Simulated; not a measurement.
# Se2Si6N2, r2SCAN: a self-consistent calculation at fixed positions

Program: an electronic-structure code (development build), plane waves with its own PAW datasets. The cell is a known structure type with other elements put in, at an estimated volume. It was generated, and needn't be a real material.

## Input

Lengths are in Å, energies in eV and positions fractional. Keys for the starting density, mixing and convergence are left out.

```yaml
crystal:
  lattice:
    - [-3.98759, 0.0, 0.0]
    - [0.0, -3.924942, 0.0]
    - [0.0, 1.962471, 10.420437]
  atoms:
    - { symbol: Se, position: [0.5, 0.6141, 0.2282] }
    - { symbol: Si, position: [0.0, 0.5621, 0.1242] }
    - { symbol: "N", position: [0.0, 0.1664, 0.3328] }
    - { symbol: Si, position: [0.5, 0.0585, 0.117] }
    - { symbol: Si, position: [0.5, 0.2855, 0.571] }
    - { symbol: Se, position: [0.5, 0.3935, 0.787] }
    - { symbol: Si, position: [0.5, 0.724, 0.448] }
    - { symbol: "N", position: [0.0, 0.8275, 0.655] }
    - { symbol: Si, position: [0.0, 0.4457, 0.8914] }
    - { symbol: Si, position: [0.5, 0.9398, 0.8796] }
kpoints:
  mp_grid: { grid: [5, 5, 2], shift: [0.5, 0.0, 0.5] }
magnetization:
  spin_polarized: false
scf:
  occupations: { method: fermi_dirac, width: 0.0208 }
  lower_state_search: "off"
hamiltonian:
  pseudopotentials: { kind: paw }
  xc: r2scan
basis:
  ecutwfc: 500
```

## Result

- Free energy: -15540.8816 eV per cell, -1554.0882 eV per atom (its zero depends on the PAW datasets)
- Energy extrapolated to zero smearing: -15540.8761 eV per cell
- Valence electrons: 66
- k-points at the start of the run: 15
- Spin: not polarised

Electrons near each atom are the smooth valence density's integral over a sphere (radii in Å: Se 1.40, Si 1.40, N 1.02). The spheres may overlap, only waves up to 11 Å⁻¹ are summed, and the values aren't ionic charges.

| Atom | Electrons |
|---|---|
| Se 1 | 15.66 |
| Si 2 | 3.55 |
| N 3 | 4.29 |
| Si 4 | 3.52 |
| Si 5 | 3.24 |
| Se 6 | 15.83 |
| Si 7 | 3.19 |
| N 8 | 4.28 |
| Si 9 | 3.56 |
| Si 10 | 3.75 |

Long-wave Fourier components of the smooth valence density, as its integral over the cell times exp(-iG·r), in electrons:

| h k l | d, Å | Re | Im |
|---|---|---|---|
| 0 0 1 | 10.420 | 4.42 | -0.27 |
| 0 0 2 | 5.210 | -24.7 | 1.69 |
| 1 0 0 | 3.988 | -20.5 | 0.00 |
| 0 1 0 | 3.857 | -15.7 | 0.63 |
| 0 1 -1 | 3.857 | -15.7 | -0.63 |
| 1 0 1 | 3.724 | -5.49 | -0.28 |
| 1 0 -1 | 3.724 | -5.49 | 0.28 |
| 0 0 3 | 3.474 | -9.48 | 3.03 |
| 0 1 1 | 3.417 | 5.32 | -1.22 |
| 0 1 -2 | 3.417 | 5.32 | 1.22 |
| 1 0 2 | 3.167 | 16.1 | -2.07 |
| 1 0 -2 | 3.167 | 16.1 | 2.07 |
| 0 1 2 | 2.857 | 22.1 | -1.87 |
| 0 1 -3 | 2.857 | 22.1 | 1.86 |

This state isn't known to be the ground state.
